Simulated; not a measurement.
# V2P2, r2SCAN +U: a self-consistent calculation at fixed positions

Program: an electronic-structure code (development build), plane waves with its own PAW datasets. The cell is a slab in vacuum. It was generated, and needn't be a real material.

## Input

Lengths are in Å, energies in eV and positions fractional. Keys for the starting density, mixing and convergence are left out.

```yaml
crystal:
  lattice:
    - [3.213568, 0.0, 0.0]
    - [1.490001, -2.739761, 0.0]
    - [0.0, 0.0, 21.78672605]
  atoms:
    - { symbol: V, position: [0.059396, 0.982884, 0.46540886] }
    - { symbol: V, position: [0.045842, 0.008424, 0.60985419] }
    - { symbol: P, position: [0.359063, 0.305166, 0.53332948] }
    - { symbol: P, position: [0.653011, 0.699671, 0.39014582] }
kpoints:
  mp_grid: { grid: [6, 7, 1], shift: [0.0, 0.5, 0.0] }
magnetization:
  spin_polarized: false
scf:
  occupations: { method: cold, width: 0.2052 }
  lower_state_search: "off"
hamiltonian:
  pseudopotentials: { kind: paw }
  xc: r2scan
  hubbard:
    projectors: all-electron-ortho-atomic
    sites: [{ species: V, l: d, u_eff: 1.97 }]
efield:
  axis: 3
  dipole_correction: true
basis:
  ecutwfc: 500
```

## Result

- Free energy: -7347.3784 eV per cell, -1836.8446 eV per atom (its zero depends on the PAW datasets)
- Energy extrapolated to zero smearing: -7347.3868 eV per cell
- Valence electrons: 36
- k-points at the start of the run: 22
- Spin: not polarised

Electrons near each atom are the smooth valence density's integral over a sphere (radii in Å: V 1.40, P 1.39). The spheres may overlap, only waves up to 11 Å⁻¹ are summed, and the values aren't ionic charges.

| Atom | Electrons |
|---|---|
| V 1 | 12.55 |
| V 2 | 11.92 |
| P 3 | 5.03 |
| P 4 | 4.37 |

Eigenvalues of the Hubbard occupation matrices (for one spin):

- V 1 3d: 0.25 0.28 0.38 0.51 0.55
- V 2 3d: 0.15 0.17 0.20 0.69 0.69

Long-wave Fourier components of the smooth valence density, as the integral over the cell of the density times exp(-iG·r), in electrons:

| h k l | d, Å | Re | Im |
|---|---|---|---|
| 0 0 1 | 21.787 | -31.1 | 3.30 |
| 0 0 2 | 10.893 | 18.8 | -4.32 |
| 0 0 3 | 7.262 | -5.17 | 2.04 |
| 0 0 4 | 5.447 | -4.03 | 2.89 |
| 0 0 5 | 4.357 | 6.41 | -8.52 |
| 0 0 6 | 3.631 | -3.33 | 12.5 |
| 0 0 7 | 3.112 | -1.67 | -13.3 |
| 1 0 0 | 2.823 | 13.2 | -5.16 |
| 1 0 1 | 2.800 | -9.59 | 8.31 |
| 1 0 -1 | 2.800 | -13.2 | 1.28 |
| 0 1 0 | 2.740 | 14.4 | 0.45 |
| 1 0 2 | 2.733 | 4.45 | -8.41 |
| 1 0 -2 | 2.733 | 9.54 | 0.80 |
| 0 0 8 | 2.723 | 5.09 | 10.6 |

This state isn't known to be the ground state.
